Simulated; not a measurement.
# EuAg4Sb2, r2SCAN +U: a self-consistent calculation at fixed positions

Program: an electronic-structure code (development build), plane waves with its own PAW datasets. The cell matches entry 1562971 of the Crystallography Open Database, at 1.014 times its volume per atom.

## Input

Lengths are in Å, energies in eV and positions fractional. Keys for the starting density, mixing and convergence are left out.

```yaml
crystal:
  lattice:
    - [2.37328662, 1.37021519, 8.26916984]
    - [-2.37328662, 1.37021519, 8.26916984]
    - [0.0, -2.74043038, 8.26916984]
  atoms:
    - { symbol: Eu, position: [0.0, 0.0, 0.0] }
    - { symbol: Ag, position: [0.14196, 0.14196, 0.14196] }
    - { symbol: Ag, position: [0.85804, 0.85804, 0.85804] }
    - { symbol: Ag, position: [0.43411, 0.43411, 0.43411] }
    - { symbol: Ag, position: [0.56589, 0.56589, 0.56589] }
    - { symbol: Sb, position: [0.25634, 0.25634, 0.25634] }
    - { symbol: Sb, position: [0.74366, 0.74366, 0.74366] }
kpoints:
  mp_grid: { grid: [5, 5, 5], shift: [0.5, 0.5, 0.5] }
magnetization:
  spin_polarized: true
scf:
  occupations: { method: cold, width: 0.2446 }
hamiltonian:
  pseudopotentials: { kind: paw }
  xc: r2scan
  hubbard:
    projectors: all-electron-ortho-atomic
    sites: [{ species: Eu, l: f, u_eff: 4.08 }]
basis:
  ecutwfc: 500
```

## Result

- Free energy: -52196.6000 eV per cell, -7456.6571 eV per atom (its zero depends on the PAW datasets)
- Energy extrapolated to zero smearing: -52196.6009 eV per cell
- Valence electrons: 123
- k-points at the start of the run: 19
- Spin: collinear
- Total spin moment of the cell: about 7.1 μB

Electrons near each atom are the smooth valence density's integral over a sphere (radii in Å: Eu 1.40, Ag 1.40, Sb 1.40). The spheres may overlap, only waves up to 11 Å⁻¹ are summed, and the values aren't ionic charges. The spin moments are the program's own, from other spheres that don't overlap.

| Atom | Electrons | Spin moment, μB |
|---|---|---|
| Eu 1 | 14.83 | 6.97 |
| Ag 2 | 18.03 | 0.00 |
| Ag 3 | 18.03 | 0.00 |
| Ag 4 | 18.09 | -0.01 |
| Ag 5 | 18.09 | -0.01 |
| Sb 6 | 13.21 | -0.02 |
| Sb 7 | 13.21 | -0.02 |

Eigenvalues of the Hubbard occupation matrices (spin up; spin down):

- Eu 1 4f: 0.99 0.99 0.99 0.99 1.00 1.00 1.00; 0.00 0.00 0.00 0.00 0.00 0.00 0.00

Long-wave Fourier components of the smooth valence density, as its integral over the cell times exp(-iG·r), in electrons:

| h k l | d, Å | Re | Im |
|---|---|---|---|
| 1 1 1 | 8.269 | -24.7 | 0.00 |
| 2 2 2 | 4.135 | -15.2 | 0.00 |
| 0 0 1 | 4.055 | 2.55 | 0.00 |
| 1 0 0 | 4.055 | 2.55 | 0.00 |
| 0 1 0 | 4.055 | 2.55 | 0.00 |
| 1 0 1 | 3.902 | 4.10 | 0.00 |
| 0 1 1 | 3.902 | 4.10 | 0.00 |
| 1 1 0 | 3.902 | 4.10 | 0.00 |
| 1 1 2 | 3.426 | 2.84 | 0.00 |
| 2 1 1 | 3.426 | 2.84 | 0.00 |
| 1 2 1 | 3.426 | 2.84 | 0.00 |
| 2 1 2 | 3.165 | 12.5 | 0.00 |
| 1 2 2 | 3.165 | 12.5 | 0.00 |
| 2 2 1 | 3.165 | 12.5 | 0.00 |

This state isn't known to be the ground state.
